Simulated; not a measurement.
# Ag2Hg2Sn2S6, LDA: a self-consistent calculation at fixed positions

Program: an electronic-structure code (development build), plane waves with its own PAW datasets. The cell is a known structure type with other elements put in, at an estimated volume. It was generated, and needn't be a real material.

## Input

Lengths are in Å, energies in eV and positions fractional. Keys for the starting density, mixing and convergence are left out.

```yaml
crystal:
  lattice:
    - [-7.724028, 0.0, 0.0]
    - [-1.410674, -5.636682, 3.00327]
    - [-1.410674, 5.636682, 3.00327]
  atoms:
    - { symbol: Ag, position: [0.75, 0.9779, 0.0221] }
    - { symbol: Ag, position: [0.25, 0.0221, 0.9779] }
    - { symbol: Hg, position: [0.2109, 0.7083, 0.3415] }
    - { symbol: Hg, position: [0.7109, 0.3415, 0.7083] }
    - { symbol: Sn, position: [0.7126, 0.6672, 0.3718] }
    - { symbol: Sn, position: [0.2126, 0.3718, 0.6672] }
    - { symbol: S, position: [0.5786, 0.4229, 0.4407] }
    - { symbol: S, position: [0.0786, 0.4407, 0.4229] }
    - { symbol: S, position: [0.0172, 0.1856, 0.7538] }
    - { symbol: S, position: [0.5172, 0.7538, 0.1856] }
    - { symbol: S, position: [0.5631, 0.0225, 0.7669] }
    - { symbol: S, position: [0.0631, 0.7669, 0.0225] }
kpoints:
  mp_grid: { grid: [3, 4, 4], shift: [0.0, 0.5, 0.5] }
magnetization:
  spin_polarized: false
scf:
  occupations: { method: fermi_dirac }
  lower_state_search: "off"
hamiltonian:
  pseudopotentials: { kind: paw }
  xc: lda
basis:
  ecutwfc: 420
```

## Result

- Free energy: -58937.3756 eV per cell, -4911.4480 eV per atom (its zero depends on the PAW datasets)
- Energy extrapolated to zero smearing: -58937.3295 eV per cell
- Valence electrons: 142
- k-points at the start of the run: 16
- Spin: not polarised

Electrons near each atom are the smooth valence density's integral over a sphere (radii in Å: Ag 1.40, Hg 1.40, Sn 1.40, S 1.32). The spheres may overlap, only waves up to 11 Å⁻¹ are summed, and the values aren't ionic charges.

| Atom | Electrons |
|---|---|
| Ag 1 | 18.02 |
| Ag 2 | 18.02 |
| Hg 3 | 18.62 |
| Hg 4 | 18.62 |
| Sn 5 | 12.67 |
| Sn 6 | 12.67 |
| S 7 | 5.46 |
| S 8 | 5.46 |
| S 9 | 5.39 |
| S 10 | 5.39 |
| S 11 | 5.43 |
| S 12 | 5.43 |

Long-wave Fourier components of the smooth valence density, as its integral over the cell times exp(-iG·r), in electrons:

| h k l | d, Å | Re | Im |
|---|---|---|---|
| 0 1 -1 | 5.637 | 3.09 | 0.00 |
| 0 0 1 | 5.301 | 4.12 | 4.28 |
| 0 1 0 | 5.301 | 4.12 | 4.28 |
| 1 0 1 | 5.285 | -7.18 | 1.35 |
| 1 1 0 | 5.285 | 7.18 | -1.35 |
| 1 1 -1 | 4.388 | -9.31 | 2.32 |
| 1 -1 1 | 4.388 | 9.31 | -2.32 |
| 1 0 -1 | 3.620 | 8.68 | 1.27 |
| 1 -1 0 | 3.620 | -8.68 | -1.27 |
| 2 0 1 | 3.606 | -6.21 | 10.5 |
| 2 1 0 | 3.606 | -6.21 | 10.5 |
| 2 0 0 | 3.496 | -54.1 | -32.9 |
| 0 1 -2 | 3.186 | 52.5 | 11.4 |
| 0 2 -1 | 3.186 | 52.5 | -11.4 |

This state isn't known to be the ground state.
